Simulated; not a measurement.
# Pt3Se4Rb2, LDA: a self-consistent calculation at fixed positions

Program: an electronic-structure code (development build), plane waves with its own PAW datasets. The cell is a known structure type with other elements put in, then strained and with its atoms displaced. It was generated, and needn't be a real material.

## Input

Lengths are in Å, energies in eV and positions fractional. Keys for the starting density, mixing and convergence are left out.

```yaml
crystal:
  lattice:
    - [-5.496831, 0.160338, 3.209541]
    - [5.450464, -0.297822, 3.130739]
    - [-0.310061, 6.780362, 3.023835]
  atoms:
    - { symbol: Pt, position: [0.012573, 0.047741, 0.975305] }
    - { symbol: Se, position: [0.684433, 0.045243, 0.261987] }
    - { symbol: Se, position: [0.252718, 0.907231, 0.789789] }
    - { symbol: Se, position: [0.919001, 0.268649, 0.808936] }
    - { symbol: Se, position: [0.080501, 0.756357, 0.216845] }
    - { symbol: Pt, position: [0.00931, 0.532298, 0.971775] }
    - { symbol: Pt, position: [0.480348, 0.050088, 0.989877] }
    - { symbol: Rb, position: [0.622984, 0.630218, 0.675589] }
    - { symbol: Rb, position: [0.331451, 0.346453, 0.300264] }
kpoints:
  mp_grid: { grid: [4, 4, 3], shift: [0.0, 0.0, 0.0] }
magnetization:
  spin_polarized: false
scf:
  occupations: { method: fermi_dirac }
  lower_state_search: "off"
hamiltonian:
  pseudopotentials: { kind: paw }
  xc: lda
basis:
  ecutwfc: 420
```

## Result

- Free energy: -64611.3724 eV per cell, -7179.0414 eV per atom (its zero depends on the PAW datasets)
- Energy extrapolated to zero smearing: -64611.3698 eV per cell
- Valence electrons: 136
- k-points at the start of the run: 26
- Spin: not polarised

Electrons near each atom are the smooth valence density's integral over a sphere (radii in Å: Pt 1.40, Se 1.40, Rb 1.40). The spheres may overlap, only waves up to 11 Å⁻¹ are summed, and the values aren't ionic charges.

| Atom | Electrons |
|---|---|
| Pt 1 | 17.38 |
| Se 2 | 14.98 |
| Se 3 | 15.98 |
| Se 4 | 16.21 |
| Se 5 | 15.41 |
| Pt 6 | 17.76 |
| Pt 7 | 17.46 |
| Rb 8 | 7.44 |
| Rb 9 | 7.44 |

Long-wave Fourier components of the smooth valence density, as the integral over the cell of the density times exp(-iG·r), in electrons:

| h k l | d, Å | Re | Im |
|---|---|---|---|
| 0 0 1 | 6.826 | 53.4 | 4.75 |
| 1 -1 0 | 5.459 | -32.0 | -6.32 |
| 0 1 0 | 5.197 | 29.4 | -2.90 |
| 1 0 1 | 5.126 | 29.0 | 0.08 |
| 1 0 0 | 5.111 | 25.4 | -6.12 |
| 0 1 1 | 4.920 | 24.3 | -10.4 |
| 1 -1 1 | 4.450 | -22.8 | -8.93 |
| 1 -1 -1 | 4.098 | -21.2 | -5.45 |
| 0 1 -1 | 3.636 | 8.96 | -1.86 |
| 1 0 2 | 3.519 | 6.65 | 8.86 |
| 1 0 -1 | 3.504 | 15.9 | -12.8 |
| 0 0 2 | 3.413 | -13.4 | 19.1 |
| 0 1 2 | 3.361 | 11.9 | -1.06 |
| 1 1 1 | 3.168 | 40.5 | 3.07 |

This state isn't known to be the ground state.
